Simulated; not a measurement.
# Ga2LuO2, a composed functional: a self-consistent calculation at fixed positions

Program: an electronic-structure code (development build), plane waves with its own PAW datasets. The cell is a known structure type with other elements put in, at an estimated volume. It was generated, and needn't be a real material.

## Input

Lengths are in Å, energies in eV and positions fractional. Keys for the starting density, mixing and convergence are left out.

```yaml
crystal:
  lattice:
    - [3.931072, 0.0, 0.0]
    - [-1.965536, 3.404412, 0.0]
    - [0.0, 0.0, 6.250971]
  atoms:
    - { symbol: Ga, position: [0.3333, 0.6667, 0.6415] }
    - { symbol: Ga, position: [0.6667, 0.3333, 0.3585] }
    - { symbol: Lu, position: [0.0, 0.0, 0.0] }
    - { symbol: O, position: [0.3333, 0.6667, 0.25137] }
    - { symbol: O, position: [0.6667, 0.3333, 0.74863] }
kpoints:
  mp_grid: { grid: [3, 3, 2], shift: [0, 0, 0] }
magnetization:
  spin_polarized: false
scf:
  occupations: { method: fermi_dirac }
hamiltonian:
  pseudopotentials: { kind: paw }
  xc: { exchange: pbe, correlation: pbe, exx: { coeff: 0.196 } }
basis:
  ecutwfc: 420
```

## Result

The hybrid ran on the mesh above. Its free energy and density were then corrected to a 5×5×3 mesh, by adding the change that a PBE run showed between the two meshes.

- Free energy: -23429.9946 eV per cell, -4685.9989 eV per atom (its zero depends on the PAW datasets)
- Valence electrons: 63
- k-points at the start of the run: 8
- Spin: not polarised

Electrons near each atom are the smooth valence density's integral over a sphere (radii in Å: Ga 1.40, Lu 1.40, O 0.95). The spheres may overlap, only waves up to 11 Å⁻¹ are summed, and the values aren't ionic charges.

| Atom | Electrons |
|---|---|
| Ga 1 | 11.77 |
| Ga 2 | 11.77 |
| Lu 3 | 22.58 |
| O 4 | 5.52 |
| O 5 | 5.52 |

Long-wave Fourier components of the smooth valence density, as its integral over the cell times exp(-iG·r), in electrons:

| h k l | d, Å | Re | Im |
|---|---|---|---|
| 0 0 1 | 6.251 | 7.50 | 0.00 |
| 0 1 0 | 3.404 | 3.74 | 0.00 |
| 1 0 0 | 3.404 | 3.74 | 0.00 |
| 1 -1 0 | 3.404 | 3.76 | 0.00 |
| 0 0 2 | 3.126 | 4.43 | 0.00 |
| 0 1 1 | 2.990 | 18.3 | 0.00 |
| 0 1 -1 | 2.990 | 27.2 | 0.00 |
| 1 0 1 | 2.990 | 27.2 | 0.00 |
| 1 0 -1 | 2.990 | 18.3 | 0.00 |
| 1 -1 1 | 2.990 | 18.3 | 0.00 |
| 1 -1 -1 | 2.990 | 27.2 | 0.00 |
| 0 1 2 | 2.302 | 32.4 | 0.00 |
| 0 1 -2 | 2.302 | 6.59 | 0.00 |
| 1 0 2 | 2.302 | 6.59 | 0.00 |

This state isn't known to be the ground state.
